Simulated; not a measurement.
# Cu4Ge4Yb3, r2SCAN: a self-consistent calculation at fixed positions

Program: an electronic-structure code (development build), plane waves with its own PAW datasets. The cell is a known structure type with other elements put in, at an estimated volume. It was generated, and needn't be a real material.

## Input

Lengths are in Å, energies in eV and positions fractional. Keys for the starting density, mixing and convergence are left out.

```yaml
crystal:
  lattice:
    - [0.0, 0.0, 4.070017]
    - [0.0, -6.473958, 0.0]
    - [6.757714, 3.236979, -2.035009]
  atoms:
    - { symbol: Cu, position: [0.3282, 0.1402, 0.6564] }
    - { symbol: Cu, position: [0.6718, 0.8598, 0.3436] }
    - { symbol: Cu, position: [0.3282, 0.5162, 0.6564] }
    - { symbol: Cu, position: [0.6718, 0.4838, 0.3436] }
    - { symbol: Ge, position: [0.5, 0.809, 0.0] }
    - { symbol: Ge, position: [0.5, 0.191, 0.0] }
    - { symbol: Ge, position: [0.212, 0.712, 0.424] }
    - { symbol: Ge, position: [0.788, 0.288, 0.576] }
    - { symbol: Yb, position: [0.0, 0.5, 0.0] }
    - { symbol: Yb, position: [0.133, 0.133, 0.266] }
    - { symbol: Yb, position: [0.867, 0.867, 0.734] }
kpoints:
  mp_grid: { grid: [5, 3, 3], shift: [0.0, 0.0, 0.0] }
magnetization:
  spin_polarized: false
scf:
  occupations: { method: fermi_dirac }
  lower_state_search: standard
hamiltonian:
  pseudopotentials: { kind: paw }
  xc: r2scan
basis:
  ecutwfc: 500
```

## Result

- Free energy: -85159.9669 eV per cell, -7741.8152 eV per atom (its zero depends on the PAW datasets)
- Energy extrapolated to zero smearing: -85159.7626 eV per cell
- Valence electrons: 204
- k-points at the start of the run: 16
- Spin: not polarised

Electrons near each atom are the smooth valence density's integral over a sphere (radii in Å: Cu 1.40, Ge 1.40, Yb 1.40). The spheres may overlap, only waves up to 11 Å⁻¹ are summed, and the values aren't ionic charges.

| Atom | Electrons |
|---|---|
| Cu 1 | 18.89 |
| Cu 2 | 18.89 |
| Cu 3 | 18.89 |
| Cu 4 | 18.89 |
| Ge 5 | 13.29 |
| Ge 6 | 13.29 |
| Ge 7 | 13.33 |
| Ge 8 | 13.33 |
| Yb 9 | 22.12 |
| Yb 10 | 22.14 |
| Yb 11 | 22.14 |

Long-wave Fourier components of the smooth valence density, as its integral over the cell times exp(-iG·r), in electrons:

| h k l | d, Å | Re | Im |
|---|---|---|---|
| 0 0 1 | 6.758 | -19.3 | 0.00 |
| 0 1 0 | 5.839 | -2.16 | 0.00 |
| 0 1 -1 | 5.839 | -2.16 | 0.00 |
| 1 0 0 | 3.897 | -3.39 | 0.00 |
| 1 0 -1 | 3.897 | -3.39 | 0.00 |
| 0 1 1 | 3.698 | -1.86 | 0.00 |
| 0 1 -2 | 3.698 | -1.86 | 0.00 |
| 1 1 -1 | 3.446 | 12.6 | 0.00 |
| 1 -1 0 | 3.446 | 12.6 | 0.00 |
| 0 0 2 | 3.379 | -7.71 | 0.00 |
| 0 2 -1 | 3.237 | 13.8 | 0.00 |
| 1 1 0 | 3.070 | -22.1 | 0.00 |
| 1 1 -2 | 3.070 | -22.1 | 0.00 |
| 1 -1 1 | 3.070 | -22.1 | 0.00 |

This state isn't known to be the ground state.
